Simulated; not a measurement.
# Zn2Rh4S8, PBE: a self-consistent calculation at fixed positions

Program: an electronic-structure code (development build), plane waves with its own PAW datasets. The cell is a known structure type with other elements put in, then strained and with its atoms displaced. It was generated, and needn't be a real material.

## Input

Lengths are in Å, energies in eV and positions fractional. Keys for the starting density, mixing and convergence are left out.

```yaml
crystal:
  lattice:
    - [-0.002619, 4.94062, 4.941683]
    - [4.942876, 0.001432, 4.937632]
    - [4.941918, 4.935611, 0.00239]
  atoms:
    - { symbol: Zn, position: [0.026285, 0.982816, 0.995325] }
    - { symbol: Zn, position: [0.255504, 0.269955, 0.239796] }
    - { symbol: Rh, position: [0.610367, 0.622403, 0.649954] }
    - { symbol: Rh, position: [0.155086, 0.571779, 0.64825] }
    - { symbol: Rh, position: [0.625665, 0.596386, 0.135943] }
    - { symbol: Rh, position: [0.649194, 0.101213, 0.623422] }
    - { symbol: S, position: [0.385725, 0.408093, 0.388628] }
    - { symbol: S, position: [0.426908, 0.902359, 0.816558] }
    - { symbol: S, position: [0.385255, 0.422244, 0.855505] }
    - { symbol: S, position: [0.873963, 0.397579, 0.85039] }
    - { symbol: S, position: [0.831659, 0.353473, 0.415454] }
    - { symbol: S, position: [0.855414, 0.882371, 0.877574] }
    - { symbol: S, position: [0.402578, 0.838073, 0.361223] }
    - { symbol: S, position: [0.902438, 0.867565, 0.396046] }
kpoints:
  mp_grid: { grid: [3, 3, 3], shift: [0.0, 0.0, 0.0] }
magnetization:
  spin_polarized: false
scf:
  occupations: { method: fermi_dirac }
  lower_state_search: "off"
hamiltonian:
  pseudopotentials: { kind: paw }
  xc: pbe
basis:
  ecutwfc: 420
```

## Result

- Free energy: -39470.0924 eV per cell, -2819.2923 eV per atom (its zero depends on the PAW datasets)
- Energy extrapolated to zero smearing: -39470.0438 eV per cell
- Valence electrons: 140
- k-points at the start of the run: 14
- Spin: not polarised

Electrons near each atom are the smooth valence density's integral over a sphere (radii in Å: Zn 1.40, Rh 1.40, S 1.32). The spheres may overlap, only waves up to 11 Å⁻¹ are summed, and the values aren't ionic charges.

| Atom | Electrons |
|---|---|
| Zn 1 | 11.57 |
| Zn 2 | 11.42 |
| Rh 3 | 16.71 |
| Rh 4 | 16.69 |
| Rh 5 | 16.58 |
| Rh 6 | 16.93 |
| S 7 | 5.84 |
| S 8 | 5.79 |
| S 9 | 5.83 |
| S 10 | 5.58 |
| S 11 | 5.58 |
| S 12 | 5.47 |
| S 13 | 5.41 |
| S 14 | 5.44 |

Long-wave Fourier components of the smooth valence density, as its integral over the cell times exp(-iG·r), in electrons:

| h k l | d, Å | Re | Im |
|---|---|---|---|
| 1 0 0 | 5.708 | -14.9 | 10.2 |
| 1 1 1 | 5.705 | -10.5 | -14.8 |
| 0 1 0 | 5.702 | -16.6 | 9.02 |
| 0 0 1 | 5.701 | -10.5 | 15.9 |
| 0 1 1 | 4.944 | -1.69 | 2.15 |
| 1 1 0 | 4.939 | 4.39 | 1.62 |
| 1 0 1 | 4.937 | 1.76 | -2.24 |
| 1 -1 0 | 3.495 | 19.8 | 8.55 |
| 1 0 -1 | 3.494 | 18.3 | -1.49 |
| 2 1 1 | 3.494 | 18.3 | -3.13 |
| 1 2 1 | 3.493 | 16.7 | 3.07 |
| 1 1 2 | 3.492 | 18.5 | 4.83 |
| 0 1 -1 | 3.489 | 16.5 | 2.25 |
| 1 -1 -1 | 2.982 | 30.7 | 13.7 |

This state isn't known to be the ground state.
